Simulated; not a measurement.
# F6AgMn, LDA +U with spin-orbit coupling: a self-consistent calculation at fixed positions

Program: an electronic-structure code (development build), plane waves with its own PAW datasets. The cell is a known structure type with other elements put in, at an estimated volume. It was generated, and needn't be a real material.

## Input

Lengths are in Å, energies in eV and positions fractional. Keys for the starting density, mixing and convergence are left out.

```yaml
crystal:
  lattice:
    - [4.977743, 0.0, 0.0]
    - [-2.419093, 4.403944, 0.0]
    - [0.065818, -2.626371, 4.703087]
  atoms:
    - { symbol: F, position: [0.2508, 0.8537, 0.7367] }
    - { symbol: F, position: [0.7492, 0.1463, 0.2633] }
    - { symbol: F, position: [0.5758, 0.4399, 0.7232] }
    - { symbol: F, position: [0.4242, 0.5601, 0.2768] }
    - { symbol: F, position: [0.8644, 0.1243, 0.7376] }
    - { symbol: F, position: [0.1356, 0.8757, 0.2624] }
    - { symbol: Ag, position: [0.0, 0.0, 0.0] }
    - { symbol: Mn, position: [0.5, 0.0, 0.5], spin: 4.5, spin_axis: [1.0, 0.0, 0.0] }
kpoints:
  mp_grid: { grid: [4, 5, 4], shift: [0.5, 0.0, 0.5] }
magnetization:
  noncollinear: true
  spin_orbit: true
scf:
  occupations: { method: fermi_dirac, width: 0.118 }
hamiltonian:
  pseudopotentials: { kind: paw_fr }
  xc: lda
  hubbard:
    projectors: all-electron-ortho-atomic
    sites: [{ species: Mn, l: d, u_eff: 4.72 }]
basis:
  ecutwfc: 420
```

## Result

- Free energy: -16058.7008 eV per cell, -2007.3376 eV per atom (its zero depends on the PAW datasets)
- Energy extrapolated to zero smearing: -16058.6392 eV per cell
- Valence electrons: 76
- k-points at the start of the run: 40
- Spin: spinor wavefunctions
- Total spin moment of the cell: about (3.6, -0.1, 0.1) μB

Electrons near each atom are the smooth valence density's integral over a sphere (radii in Å: F 0.96, Ag 1.40, Mn 1.40). The spheres may overlap, only waves up to 11 Å⁻¹ are summed, and the values aren't ionic charges. The spin moments are the program's own, under a smooth weight round each atom that overlaps its neighbours', so an atom can show some of a neighbour's spin and they needn't add up to the total.

| Atom | Electrons | Spin moment (x, y, z), μB |
|---|---|---|
| F 1 | 6.68 | 0.22, -0.01, 0.01 |
| F 2 | 6.68 | 0.22, -0.01, 0.01 |
| F 3 | 6.67 | 0.21, 0.00, 0.00 |
| F 4 | 6.67 | 0.21, 0.00, 0.00 |
| F 5 | 6.68 | 0.21, -0.01, 0.01 |
| F 6 | 6.68 | 0.21, -0.01, 0.01 |
| Ag 7 | 18.21 | 0.17, -0.03, 0.03 |
| Mn 8 | 15.59 | 3.15, -0.01, 0.00 |

Eigenvalues of the Hubbard occupation matrices (spin and orbital together):

- Mn 8 3d: 0.08 0.11 0.11 0.20 0.25 0.50 0.62 0.99 0.99 0.99

Long-wave Fourier components of the smooth valence density, as its integral over the cell times exp(-iG·r), in electrons:

| h k l | d, Å | Re | Im |
|---|---|---|---|
| 0 0 1 | 4.703 | -0.89 | 0.00 |
| 1 0 0 | 4.226 | 0.16 | 0.00 |
| 1 -1 0 | 4.131 | 0.67 | 0.00 |
| 0 1 -1 | 4.120 | 0.33 | 0.00 |
| 0 1 0 | 3.845 | 30.2 | 0.00 |
| 1 -1 1 | 3.654 | 28.8 | 0.00 |
| 1 0 -1 | 3.623 | 28.6 | 0.00 |
| 1 0 1 | 2.815 | 20.4 | 0.00 |
| 1 -1 -1 | 2.745 | 17.1 | 0.00 |
| 0 1 -2 | 2.667 | 17.5 | 0.00 |
| 1 1 -1 | 2.541 | 10.8 | 0.00 |
| 1 -2 1 | 2.509 | 3.65 | 0.00 |
| 2 -1 0 | 2.488 | 4.06 | 0.00 |
| 0 1 1 | 2.449 | 4.82 | 0.00 |

This state isn't known to be the ground state.
